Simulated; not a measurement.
# Sr3TaO6, a composed functional: a self-consistent calculation at fixed positions

Program: an electronic-structure code (development build), plane waves with its own PAW datasets. The cell is a known structure type with other elements put in, then strained and with its atoms displaced. It was generated, and needn't be a real material.

## Input

Lengths are in Å, energies in eV and positions fractional. Keys for the starting density, mixing and convergence are left out.

```yaml
crystal:
  lattice:
    - [0.005956, 3.945611, 3.995724]
    - [4.04573, -0.017393, 4.019074]
    - [4.026178, 3.949408, 0.002159]
  atoms:
    - { symbol: Sr, position: [0.503828, 0.497758, 0.493487] }
    - { symbol: Ta, position: [0.994903, 0.007912, 0.00748] }
    - { symbol: O, position: [0.745105, 0.243424, 0.251943] }
    - { symbol: O, position: [0.249923, 0.745002, 0.24508] }
    - { symbol: O, position: [0.246422, 0.750899, 0.751893] }
    - { symbol: O, position: [0.7506, 0.244531, 0.756767] }
    - { symbol: O, position: [0.251253, 0.2418, 0.754901] }
    - { symbol: O, position: [0.755994, 0.751202, 0.247654] }
    - { symbol: Sr, position: [0.245284, 0.251046, 0.254937] }
    - { symbol: Sr, position: [0.764144, 0.749024, 0.742935] }
kpoints:
  mp_grid: { grid: [4, 4, 4], shift: [0.0, 0.0, 0.0] }
magnetization:
  spin_polarized: false
scf:
  occupations: { method: fermi_dirac }
  lower_state_search: "off"
hamiltonian:
  pseudopotentials: { kind: paw }
  xc: { exchange: r2scan, correlation: pbesol }
basis:
  ecutwfc: 500
```

## Result

- Free energy: -24070.5333 eV per cell, -2407.0533 eV per atom (its zero depends on the PAW datasets)
- Energy extrapolated to zero smearing: -24070.4834 eV per cell
- Valence electrons: 79
- k-points at the start of the run: 36
- Spin: not polarised

Electrons near each atom are the smooth valence density's integral over a sphere (radii in Å: Sr 1.40, Ta 1.40, O 0.95). The spheres may overlap, only waves up to 11 Å⁻¹ are summed, and the values aren't ionic charges.

| Atom | Electrons |
|---|---|
| Sr 1 | 9.50 |
| Ta 2 | 12.07 |
| O 3 | 5.86 |
| O 4 | 5.85 |
| O 5 | 5.78 |
| O 6 | 5.83 |
| O 7 | 5.83 |
| O 8 | 5.82 |
| Sr 9 | 8.00 |
| Sr 10 | 8.00 |

Long-wave Fourier components of the smooth valence density, as its integral over the cell times exp(-iG·r), in electrons:

| h k l | d, Å | Re | Im |
|---|---|---|---|
| 0 1 0 | 4.640 | 2.68 | -0.50 |
| 1 1 1 | 4.613 | 2.90 | -0.73 |
| 0 0 1 | 4.610 | 2.30 | -0.68 |
| 1 0 0 | 4.604 | 3.11 | 0.41 |
| 0 1 1 | 4.033 | 13.0 | -0.17 |
| 1 1 0 | 4.006 | 13.0 | 0.97 |
| 1 0 1 | 3.956 | 12.9 | 0.17 |
| 1 2 1 | 2.851 | 10.3 | -0.76 |
| 1 0 -1 | 2.833 | 10.2 | -0.30 |
| 1 -1 0 | 2.829 | 10.2 | -0.09 |
| 0 1 -1 | 2.822 | 10.2 | -0.54 |
| 1 1 2 | 2.819 | 10.2 | -1.00 |
| 2 1 1 | 2.808 | 10.1 | -0.03 |
| 0 2 1 | 2.434 | 1.32 | -0.99 |

This state isn't known to be the ground state.
